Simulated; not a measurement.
# Ga2O6La2, PBE: a self-consistent calculation at fixed positions

Program: an electronic-structure code (development build), plane waves with its own PAW datasets. The cell matches entry 1521187 of the Crystallography Open Database, at 1.011 times its volume per atom.

## Input

Lengths are in Å, energies in eV and positions fractional. Keys for the starting density, mixing and convergence are left out.

```yaml
crystal:
  lattice:
    - [2.781344, 1.605812, 4.493584]
    - [-2.781344, 1.605812, 4.493584]
    - [0.0, -3.211614, 4.493584]
  atoms:
    - { symbol: Ga, position: [0.0, 0.0, 0.0] }
    - { symbol: Ga, position: [0.5, 0.5, 0.5] }
    - { symbol: O, position: [0.8048, 0.6952, 0.25] }
    - { symbol: O, position: [0.25, 0.8048, 0.6952] }
    - { symbol: O, position: [0.6952, 0.25, 0.8048] }
    - { symbol: O, position: [0.1952, 0.3048, 0.75] }
    - { symbol: O, position: [0.75, 0.1952, 0.3048] }
    - { symbol: O, position: [0.3048, 0.75, 0.1952] }
    - { symbol: La, position: [0.25, 0.25, 0.25] }
    - { symbol: La, position: [0.75, 0.75, 0.75] }
kpoints:
  mp_grid: { grid: [4, 4, 4], shift: [0.0, 0.0, 0.0] }
magnetization:
  spin_polarized: false
scf:
  occupations: { method: fermi_dirac, width: 0.0919 }
  lower_state_search: "off"
hamiltonian:
  pseudopotentials: { kind: paw }
  xc: pbe
basis:
  ecutwfc: 420
```

## Result

- Free energy: -23482.3958 eV per cell, -2348.2396 eV per atom (its zero depends on the PAW datasets)
- Energy extrapolated to zero smearing: -23482.3958 eV per cell
- Valence electrons: 84
- k-points at the start of the run: 13
- Spin: not polarised

Electrons near each atom are the smooth valence density's integral over a sphere (radii in Å: Ga 1.40, O 0.95, La 1.40). The spheres may overlap, only waves up to 11 Å⁻¹ are summed, and the values aren't ionic charges.

| Atom | Electrons |
|---|---|
| Ga 1 | 12.98 |
| Ga 2 | 12.98 |
| O 3 | 5.73 |
| O 4 | 5.73 |
| O 5 | 5.73 |
| O 6 | 5.73 |
| O 7 | 5.73 |
| O 8 | 5.73 |
| La 9 | 8.14 |
| La 10 | 8.14 |

Long-wave Fourier components of the smooth valence density, as its integral over the cell times exp(-iG·r), in electrons:

| h k l | d, Å | Re | Im |
|---|---|---|---|
| 1 1 0 | 3.919 | 17.8 | 0.00 |
| 0 1 1 | 3.919 | 17.8 | 0.00 |
| 1 0 1 | 3.919 | 17.8 | 0.00 |
| 0 1 -1 | 2.781 | 14.7 | 0.00 |
| 1 0 -1 | 2.781 | 14.7 | 0.00 |
| 1 -1 0 | 2.781 | 14.7 | 0.00 |
| 1 2 1 | 2.761 | 16.6 | 0.00 |
| 2 1 1 | 2.761 | 16.6 | 0.00 |
| 1 1 2 | 2.761 | 16.6 | 0.00 |
| 1 2 0 | 2.365 | 9.83 | 0.00 |
| 2 1 0 | 2.365 | -9.83 | 0.00 |
| 0 2 1 | 2.365 | -9.83 | 0.00 |
| 2 0 1 | 2.365 | 9.83 | 0.00 |
| 0 1 2 | 2.365 | 9.83 | 0.00 |

This state isn't known to be the ground state.
